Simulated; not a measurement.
# Re4Hf2, r2SCAN: a self-consistent calculation at fixed positions

Program: an electronic-structure code (development build), plane waves with its own PAW datasets. The cell is a crystal's, with a point defect. It was generated, and needn't be a real material.

## Input

Lengths are in Å, energies in eV and positions fractional. Keys for the starting density, mixing and convergence are left out.

```yaml
crystal:
  lattice:
    - [0.046494, 3.808909, 3.748433]
    - [3.833322, 0.062048, 3.732879]
    - [3.835707, 3.795741, 0.059662]
  atoms:
    - { symbol: Re, position: [0.991123, 0.003999, 0.024807] }
    - { symbol: Hf, position: [0.206588, 0.266431, 0.269183] }
    - { symbol: Re, position: [0.600799, 0.67181, 0.585314] }
    - { symbol: Re, position: [0.109709, 0.6131, 0.614162] }
    - { symbol: Hf, position: [0.644461, 0.602683, 0.112726] }
    - { symbol: Re, position: [0.618627, 0.095982, 0.656599] }
kpoints:
  mp_grid: { grid: [4, 4, 4], shift: [0.0, 0.0, 0.5] }
magnetization:
  spin_polarized: false
scf:
  occupations: { method: fermi_dirac, width: 0.0118 }
  lower_state_search: "off"
hamiltonian:
  pseudopotentials: { kind: paw }
  xc: r2scan
basis:
  ecutwfc: 500
```

## Result

- Free energy: -74987.9313 eV per cell, -12497.9885 eV per atom (its zero depends on the PAW datasets)
- Energy extrapolated to zero smearing: -74987.9297 eV per cell
- Valence electrons: 112
- k-points at the start of the run: 32
- Spin: not polarised

Electrons near each atom are the smooth valence density's integral over a sphere (radii in Å: Re 1.40, Hf 1.40). The spheres may overlap, only waves up to 11 Å⁻¹ are summed, and the values aren't ionic charges.

| Atom | Electrons |
|---|---|
| Re 1 | 13.31 |
| Hf 2 | 23.89 |
| Re 3 | 13.84 |
| Re 4 | 13.88 |
| Hf 5 | 24.61 |
| Re 6 | 13.89 |

Long-wave Fourier components of the smooth valence density, as its integral over the cell times exp(-iG·r), in electrons:

| h k l | d, Å | Re | Im |
|---|---|---|---|
| 1 1 1 | 4.411 | -10.0 | -5.64 |
| 1 0 0 | 4.340 | -4.79 | 4.08 |
| 0 0 1 | 4.318 | 0.39 | -14.1 |
| 0 1 0 | 4.315 | -12.4 | 2.27 |
| 0 1 1 | 3.811 | -12.5 | 12.0 |
| 1 0 1 | 3.771 | -7.89 | 6.52 |
| 1 1 0 | 3.710 | -14.4 | -13.1 |
| 1 1 2 | 2.697 | 14.4 | -7.57 |
| 1 2 1 | 2.674 | 31.4 | 3.86 |
| 2 1 1 | 2.671 | 31.8 | 0.36 |
| 1 -1 0 | 2.663 | 29.5 | 6.25 |
| 1 0 -1 | 2.643 | 12.8 | 11.5 |
| 0 1 -1 | 2.619 | 13.3 | -5.93 |
| 1 2 2 | 2.310 | 18.8 | -27.7 |

This state isn't known to be the ground state.
